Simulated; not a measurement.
# Mg16S15, r2SCAN: a self-consistent calculation at fixed positions

Program: an electronic-structure code (development build), plane waves with its own PAW datasets. The cell is a crystal's, with a point defect. It was generated, and needn't be a real material.

## Input

Lengths are in Å, energies in eV and positions fractional. Keys for the starting density, mixing and convergence are left out.

```yaml
crystal:
  lattice:
    - [-5.26264916, 5.26264916, 5.26264916]
    - [5.26264916, -5.26264916, 5.26264916]
    - [5.26264916, 5.26264916, -5.26264916]
  atoms:
    - { symbol: Mg, position: [0.0, 0.0, 0.0], spin: 0.1667 }
    - { symbol: Mg, position: [0.0, 0.25, 0.75], spin: 0.1667 }
    - { symbol: Mg, position: [0.0, 0.5, 0.5] }
    - { symbol: Mg, position: [0.0, 0.75, 0.25] }
    - { symbol: Mg, position: [0.25, 0.0, 0.75], spin: 0.1667 }
    - { symbol: Mg, position: [0.25, 0.25, 0.5] }
    - { symbol: Mg, position: [0.25, 0.5, 0.25], spin: 0.1667 }
    - { symbol: Mg, position: [0.25, 0.75, 0.0] }
    - { symbol: Mg, position: [0.5, 0.0, 0.5] }
    - { symbol: Mg, position: [0.5, 0.25, 0.25], spin: 0.1667 }
    - { symbol: Mg, position: [0.5, 0.5, 0.0], spin: 0.1667 }
    - { symbol: Mg, position: [0.5, 0.75, 0.75] }
    - { symbol: Mg, position: [0.75, 0.0, 0.25] }
    - { symbol: Mg, position: [0.75, 0.25, 0.0] }
    - { symbol: Mg, position: [0.75, 0.5, 0.75] }
    - { symbol: Mg, position: [0.75, 0.75, 0.5] }
    - { symbol: S, position: [0.5, 0.5, 0.5] }
    - { symbol: S, position: [0.5, 0.75, 0.25] }
    - { symbol: S, position: [0.5, 0.0, 0.0] }
    - { symbol: S, position: [0.5, 0.25, 0.75] }
    - { symbol: S, position: [0.75, 0.5, 0.25] }
    - { symbol: S, position: [0.75, 0.75, 0.0] }
    - { symbol: S, position: [0.75, 0.0, 0.75] }
    - { symbol: S, position: [0.75, 0.25, 0.5] }
    - { symbol: S, position: [0.0, 0.5, 0.0] }
    - { symbol: S, position: [0.0, 0.75, 0.75] }
    - { symbol: S, position: [0.0, 0.0, 0.5] }
    - { symbol: S, position: [0.0, 0.25, 0.25] }
    - { symbol: S, position: [0.25, 0.5, 0.75] }
    - { symbol: S, position: [0.25, 0.75, 0.5] }
    - { symbol: S, position: [0.25, 0.0, 0.25] }
kpoints:
  mp_grid: { grid: [3, 3, 3], shift: [0.5, 0.5, 0.5] }
magnetization:
  spin_polarized: true
scf:
  occupations: { method: fermi_dirac }
hamiltonian:
  pseudopotentials: { kind: paw }
  xc: r2scan
basis:
  ecutwfc: 500
total_charge: 1
```

## Result

- Free energy: -44465.9197 eV per cell, -1434.3845 eV per atom (its zero depends on the PAW datasets)
- Energy extrapolated to zero smearing: -44465.9179 eV per cell
- Valence electrons: 249
- k-points at the start of the run: 4
- Spin: collinear

Electrons near each atom are the smooth valence density's integral over a sphere (radii in Å: Mg 1.40, S 1.32). The spheres may overlap, only waves up to 11 Å⁻¹ are summed, and the values aren't ionic charges. The spin moments are the program's own, from other spheres that don't overlap.

| Atom | Electrons | Spin moment, μB |
|---|---|---|
| Mg 1 | 8.84 | 0.01 |
| Mg 2 | 8.84 | 0.01 |
| Mg 3 | 8.90 | 0.00 |
| Mg 4 | 8.90 | 0.00 |
| Mg 5 | 8.84 | 0.01 |
| Mg 6 | 8.90 | 0.00 |
| Mg 7 | 8.84 | 0.01 |
| Mg 8 | 8.90 | 0.00 |
| Mg 9 | 8.90 | 0.00 |
| Mg 10 | 8.84 | 0.01 |
| Mg 11 | 8.84 | 0.01 |
| Mg 12 | 8.90 | 0.00 |
| Mg 13 | 8.90 | 0.00 |
| Mg 14 | 8.90 | 0.00 |
| Mg 15 | 8.90 | 0.00 |
| Mg 16 | 8.90 | 0.00 |
| S 17 | 5.46 | 0.01 |
| S 18 | 5.46 | 0.01 |
| S 19 | 5.46 | 0.01 |
| S 20 | 5.46 | 0.01 |
| S 21 | 5.46 | 0.01 |
| S 22 | 5.46 | 0.01 |
| S 23 | 5.46 | 0.01 |
| S 24 | 5.46 | 0.01 |
| S 25 | 5.46 | 0.01 |
| S 26 | 5.46 | 0.01 |
| S 27 | 5.46 | 0.01 |
| S 28 | 5.46 | 0.01 |
| S 29 | 5.46 | 0.01 |
| S 30 | 5.46 | 0.01 |
| S 31 | 5.46 | 0.01 |

Long-wave Fourier components of the smooth valence density, as its integral over the cell times exp(-iG·r), in electrons:

| h k l | d, Å | Re | Im |
|---|---|---|---|
| 0 0 1 | 7.442 | -5.42 | 0.00 |
| 0 1 0 | 7.442 | 0.00 | 5.42 |
| 0 1 -1 | 7.442 | 0.00 | 5.42 |
| 1 0 0 | 7.442 | 0.00 | 5.42 |
| 1 0 -1 | 7.442 | 0.00 | 5.42 |
| 1 -1 0 | 7.442 | -5.42 | 0.00 |
| 1 1 -1 | 5.263 | 4.79 | 0.00 |
| 1 -1 1 | 5.263 | -4.79 | 0.00 |
| 1 -1 -1 | 5.263 | -4.79 | 0.00 |
| 0 2 -1 | 4.297 | 4.23 | 0.00 |
| 1 1 0 | 4.297 | 4.23 | 0.00 |
| 1 1 -2 | 4.297 | 4.23 | 0.00 |
| 2 0 -1 | 4.297 | 4.23 | 0.00 |
| 0 1 1 | 4.297 | 0.00 | 4.23 |

This state isn't known to be the ground state.
